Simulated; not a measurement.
# Rb2Hg2F6, r2SCAN: a self-consistent calculation at fixed positions

Program: an electronic-structure code (development build), plane waves with its own PAW datasets. The cell is a slab in vacuum. It was generated, and needn't be a real material.

## Input

Lengths are in Å, energies in eV and positions fractional. Keys for the starting density, mixing and convergence are left out.

```yaml
crystal:
  lattice:
    - [4.556955, 0.0, 0.0]
    - [0.014582, -4.49033, 0.0]
    - [0.0, 0.0, 23.83119462]
  atoms:
    - { symbol: Rb, position: [0.983784, 0.001676, 0.45444002] }
    - { symbol: Rb, position: [0.009218, 0.987706, 0.64332464] }
    - { symbol: Hg, position: [0.508307, 0.510287, 0.35796537] }
    - { symbol: Hg, position: [0.507273, 0.50825, 0.54253537] }
    - { symbol: F, position: [0.484277, 0.508576, 0.44947249] }
    - { symbol: F, position: [0.508334, 0.51057, 0.63761729] }
    - { symbol: F, position: [0.498793, 0.9935, 0.35667536] }
    - { symbol: F, position: [0.49924, 0.024771, 0.54848333] }
    - { symbol: F, position: [0.000504, 0.508285, 0.35845451] }
    - { symbol: F, position: [0.006014, 0.498988, 0.54859251] }
kpoints:
  mp_grid: { grid: [4, 4, 1], shift: [0.0, 0.0, 0.0] }
magnetization:
  spin_polarized: false
scf:
  occupations: { method: fermi_dirac, width: 0.0469 }
  lower_state_search: "off"
hamiltonian:
  pseudopotentials: { kind: paw }
  xc: r2scan
efield:
  axis: 3
  dipole_correction: true
basis:
  ecutwfc: 500
```

## Result

- Free energy: -39073.1852 eV per cell, -3907.3185 eV per atom (its zero depends on the PAW datasets)
- Energy extrapolated to zero smearing: -39073.1852 eV per cell
- Valence electrons: 100
- k-points at the start of the run: 10
- Spin: not polarised

Electrons near each atom are the smooth valence density's integral over a sphere (radii in Å: Rb 1.40, Hg 1.40, F 0.96). The spheres may overlap, only waves up to 11 Å⁻¹ are summed, and the values aren't ionic charges.

| Atom | Electrons |
|---|---|
| Rb 1 | 7.44 |
| Rb 2 | 7.43 |
| Hg 3 | 18.38 |
| Hg 4 | 18.46 |
| F 5 | 6.72 |
| F 6 | 6.68 |
| F 7 | 6.68 |
| F 8 | 6.71 |
| F 9 | 6.67 |
| F 10 | 6.70 |

Long-wave Fourier components of the smooth valence density, as its integral over the cell times exp(-iG·r), in electrons:

| h k l | d, Å | Re | Im |
|---|---|---|---|
| 0 0 1 | 23.831 | -78.8 | -9.36 |
| 0 0 2 | 11.916 | 30.6 | 8.14 |
| 0 0 3 | 7.944 | 11.5 | 5.38 |
| 0 0 4 | 5.958 | -22.9 | -22.7 |
| 0 0 5 | 4.766 | 5.71 | 31.9 |
| 1 0 0 | 4.557 | -32.4 | 1.18 |
| 0 1 0 | 4.490 | -32.3 | 2.58 |
| 1 0 1 | 4.476 | 26.2 | 7.19 |
| 1 0 -1 | 4.476 | 25.2 | -8.99 |
| 0 1 1 | 4.413 | 26.5 | 6.27 |
| 0 1 -1 | 4.413 | 25.1 | -9.55 |
| 1 0 2 | 4.256 | -10.8 | -6.77 |
| 1 0 -2 | 4.256 | -9.90 | 7.27 |
| 0 1 2 | 4.202 | -11.7 | -7.40 |

This state isn't known to be the ground state.
